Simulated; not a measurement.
# O6Ti2Ba2, r2SCAN: a self-consistent calculation at fixed positions

Program: an electronic-structure code (development build), plane waves with its own PAW datasets. The cell matches entry 1542189 of the Crystallography Open Database, at 0.980 times its volume per atom.

## Input

Lengths are in Å, energies in eV and positions fractional. Keys for the starting density, mixing and convergence are left out.

```yaml
crystal:
  lattice:
    - [8.10933546, 0.0, 0.0]
    - [0.0, 4.05466773, 0.0]
    - [0.0, 0.0, 4.05466773]
  atoms:
    - { symbol: O, position: [0.0, 0.0, 0.5], spin: 0.0 }
    - { symbol: O, position: [0.5, 0.0, 0.5], spin: 0.0 }
    - { symbol: O, position: [0.25, 0.0, 0.0], spin: 0.0 }
    - { symbol: O, position: [0.75, 0.0, 0.0], spin: 0.0 }
    - { symbol: O, position: [0.0, 0.5, 0.0], spin: 0.0 }
    - { symbol: O, position: [0.5, 0.5, 0.0], spin: 0.0 }
    - { symbol: Ti, position: [0.25, 0.5, 0.5], spin: 1.0 }
    - { symbol: Ti, position: [0.75, 0.5, 0.5], spin: 1.0 }
    - { symbol: Ba, position: [0.0, 0.0, 0.0], spin: 0.0 }
    - { symbol: Ba, position: [0.5, 0.0, 0.0], spin: 0.0 }
kpoints:
  mp_grid: { grid: [3, 5, 5], shift: [0.5, 0.5, 0.5] }
magnetization:
  spin_polarized: true
scf:
  occupations: { method: gaussian, width: 0.0134 }
hamiltonian:
  pseudopotentials: { kind: paw }
  xc: r2scan
basis:
  ecutwfc: 500
```

## Result

- Free energy: -20331.9409 eV per cell, -2033.1941 eV per atom (its zero depends on the PAW datasets)
- Energy extrapolated to zero smearing: -20331.9408 eV per cell
- Valence electrons: 80
- k-points at the start of the run: 38 (the crystal's symmetry wasn't imposed)
- Spin: collinear
- Total spin moment of the cell: about 4.5 μB

Electrons near each atom are the smooth valence density's integral over a sphere (radii in Å: O 0.95, Ti 1.40, Ba 1.40). The spheres may overlap, only waves up to 11 Å⁻¹ are summed, and the values aren't ionic charges. The spin moments are the program's own, from other spheres that don't overlap.

| Atom | Electrons | Spin moment, μB |
|---|---|---|
| O 1 | 5.78 | 0.02 |
| O 2 | 5.78 | 0.02 |
| O 3 | 5.79 | -0.01 |
| O 4 | 5.79 | -0.01 |
| O 5 | 5.78 | 0.02 |
| O 6 | 5.78 | 0.02 |
| Ti 7 | 10.36 | 1.94 |
| Ti 8 | 10.34 | 1.91 |
| Ba 9 | 8.69 | 0.01 |
| Ba 10 | 8.69 | 0.01 |

Long-wave Fourier components of the smooth valence density, as its integral over the cell times exp(-iG·r), in electrons:

| h k l | d, Å | Re | Im |
|---|---|---|---|
| 0 0 1 | 4.055 | 3.77 | 0.00 |
| 0 1 0 | 4.055 | 3.77 | 0.00 |
| 2 0 0 | 4.055 | 3.74 | 0.00 |
| 0 1 1 | 2.867 | 11.7 | 0.00 |
| 0 1 -1 | 2.867 | 11.7 | 0.00 |
| 2 0 1 | 2.867 | 11.6 | 0.00 |
| 2 0 -1 | 2.867 | 11.6 | 0.00 |
| 2 1 0 | 2.867 | 11.6 | 0.00 |
| 2 -1 0 | 2.867 | 11.6 | 0.00 |
| 2 1 1 | 2.341 | -30.2 | 0.00 |
| 2 1 -1 | 2.341 | -30.2 | 0.00 |
| 2 -1 1 | 2.341 | -30.2 | 0.00 |
| 2 -1 -1 | 2.341 | -30.2 | 0.00 |
| 0 0 2 | 2.027 | 31.1 | 0.00 |

This state isn't known to be the ground state.
